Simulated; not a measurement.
# Sr2F2Cl2, B3LYP: a self-consistent calculation at fixed positions

Program: an electronic-structure code (development build), plane waves with its own PAW datasets. The cell is strained, with displaced atoms. It was generated, and needn't be a real material.

## Input

Lengths are in Å, energies in eV and positions fractional. Keys for the starting density, mixing and convergence are left out.

```yaml
crystal:
  lattice:
    - [4.195598, -0.002944, -0.001411]
    - [-0.002944, 4.188309, 0.001406]
    - [-0.00238, 0.002371, 7.061744]
  atoms:
    - { symbol: Sr, position: [0.250849, 0.248331, 0.193089] }
    - { symbol: Sr, position: [0.724676, 0.753723, 0.800455] }
    - { symbol: F, position: [0.753898, 0.231723, 0.992963] }
    - { symbol: F, position: [0.248609, 0.733498, 0.00019] }
    - { symbol: Cl, position: [0.268787, 0.267808, 0.6633] }
    - { symbol: Cl, position: [0.764765, 0.739575, 0.351984] }
kpoints:
  mp_grid: { grid: [3, 3, 2], shift: [0, 0, 0] }
magnetization:
  spin_polarized: false
scf:
  occupations: { method: fermi_dirac, width: 0.013 }
hamiltonian:
  pseudopotentials: { kind: paw }
  xc: b3lyp
basis:
  ecutwfc: 420
```

## Result

The hybrid ran on the mesh above. Its free energy and density were then corrected to a 4×4×3 mesh, by adding the change that a BLYP run showed between the two meshes.

- Free energy: -10918.4424 eV per cell, -1819.7404 eV per atom (its zero depends on the PAW datasets)
- Valence electrons: 48
- k-points at the start of the run: 10
- Spin: not polarised

Electrons near each atom are the smooth valence density's integral over a sphere (radii in Å: Sr 1.40, F 0.96, Cl 1.28). The spheres may overlap, only waves up to 11 Å⁻¹ are summed, and the values aren't ionic charges.

| Atom | Electrons |
|---|---|
| Sr 1 | 7.97 |
| Sr 2 | 7.99 |
| F 3 | 6.76 |
| F 4 | 6.76 |
| Cl 5 | 6.28 |
| Cl 6 | 6.26 |

Long-wave Fourier components of the smooth valence density, as its integral over the cell times exp(-iG·r), in electrons:

| h k l | d, Å | Re | Im |
|---|---|---|---|
| 0 0 1 | 7.062 | 12.1 | 0.76 |
| 1 0 0 | 4.196 | -0.96 | -0.06 |
| 0 1 0 | 4.188 | -0.62 | 0.03 |
| 1 0 -1 | 3.608 | 3.36 | 1.01 |
| 1 0 1 | 3.606 | -3.48 | -2.21 |
| 0 1 1 | 3.603 | -2.35 | -0.66 |
| 0 1 -1 | 3.601 | 3.48 | -0.46 |
| 0 0 2 | 3.531 | 0.16 | 0.48 |
| 1 -1 0 | 2.966 | 5.08 | 1.47 |
| 1 1 0 | 2.962 | -5.01 | 1.38 |
| 1 -1 -1 | 2.736 | -10.0 | 1.78 |
| 1 -1 1 | 2.734 | -12.4 | 1.73 |
| 1 1 -1 | 2.732 | 11.2 | 0.37 |
| 1 1 1 | 2.732 | 11.1 | 0.58 |

This state isn't known to be the ground state.
